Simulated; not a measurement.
# Br3Cl5SbI3, r2SCAN: a self-consistent calculation at fixed positions

Program: an electronic-structure code (development build), plane waves with its own PAW datasets. The cell is a crystal's, with a point defect. It was generated, and needn't be a real material.

## Input

Lengths are in Å, energies in eV and positions fractional. Keys for the starting density, mixing and convergence are left out.

```yaml
crystal:
  lattice:
    - [7.015756, -0.060553, -0.054572]
    - [1.034558, 7.238958, -0.0671]
    - [0.870691, 0.059777, 7.610993]
  atoms:
    - { symbol: Br, position: [0.729504, 0.687889, 0.423598] }
    - { symbol: Cl, position: [0.26976, 0.294946, 0.560574] }
    - { symbol: Cl, position: [0.836147, 0.215774, 0.493351] }
    - { symbol: Cl, position: [0.102782, 0.768165, 0.518972] }
    - { symbol: Br, position: [0.504154, 0.243593, 0.912601] }
    - { symbol: Br, position: [0.497473, 0.773666, 0.081619] }
    - { symbol: Sb, position: [0.978297, 0.482792, 0.501373] }
    - { symbol: I, position: [0.638185, 0.207384, 0.148298] }
    - { symbol: I, position: [0.390789, 0.732708, 0.830241] }
    - { symbol: I, position: [0.017963, 0.024068, 0.986374] }
    - { symbol: Cl, position: [0.116417, 0.484518, 0.178592] }
    - { symbol: Cl, position: [0.894887, 0.534271, 0.850009] }
kpoints:
  mp_grid: { grid: [3, 3, 3], shift: [0.0, 0.5, 0.5] }
magnetization:
  spin_polarized: false
scf:
  occupations: { method: fermi_dirac }
  lower_state_search: "off"
hamiltonian:
  pseudopotentials: { kind: paw }
  xc: r2scan
basis:
  ecutwfc: 500
```

## Result

- Free energy: -42880.2639 eV per cell, -3573.3553 eV per atom (its zero depends on the PAW datasets)
- Energy extrapolated to zero smearing: -42880.2597 eV per cell
- Valence electrons: 122
- k-points at the start of the run: 14
- Spin: not polarised

Electrons near each atom are the smooth valence density's integral over a sphere (radii in Å: Br 1.40, Cl 1.28, Sb 1.40, I 1.40). The spheres may overlap, only waves up to 11 Å⁻¹ are summed, and the values aren't ionic charges.

| Atom | Electrons |
|---|---|
| Br 1 | 6.28 |
| Cl 2 | 6.21 |
| Cl 3 | 6.25 |
| Cl 4 | 6.25 |
| Br 5 | 6.41 |
| Br 6 | 6.36 |
| Sb 7 | 13.23 |
| I 8 | 15.27 |
| I 9 | 15.20 |
| I 10 | 14.94 |
| Cl 11 | 6.17 |
| Cl 12 | 6.13 |

Long-wave Fourier components of the smooth valence density, as its integral over the cell times exp(-iG·r), in electrons:

| h k l | d, Å | Re | Im |
|---|---|---|---|
| 0 0 1 | 7.618 | 11.8 | 2.21 |
| 0 1 0 | 7.248 | -8.91 | -2.78 |
| 1 0 0 | 6.916 | 11.2 | 2.95 |
| 1 0 1 | 5.410 | -4.20 | -2.33 |
| 1 1 0 | 5.370 | 8.75 | -2.05 |
| 0 1 1 | 5.253 | 8.17 | -3.38 |
| 0 1 -1 | 5.249 | 39.2 | 1.45 |
| 1 0 -1 | 4.872 | -32.7 | -0.64 |
| 1 -1 0 | 4.702 | -21.8 | 4.08 |
| 1 1 1 | 4.569 | 41.4 | 3.12 |
| 1 1 -1 | 4.229 | 11.8 | -4.24 |
| 1 -1 1 | 4.135 | 3.66 | 7.70 |
| 1 -1 -1 | 3.881 | 9.90 | -1.08 |
| 0 0 2 | 3.809 | 26.2 | 0.93 |

This state isn't known to be the ground state.
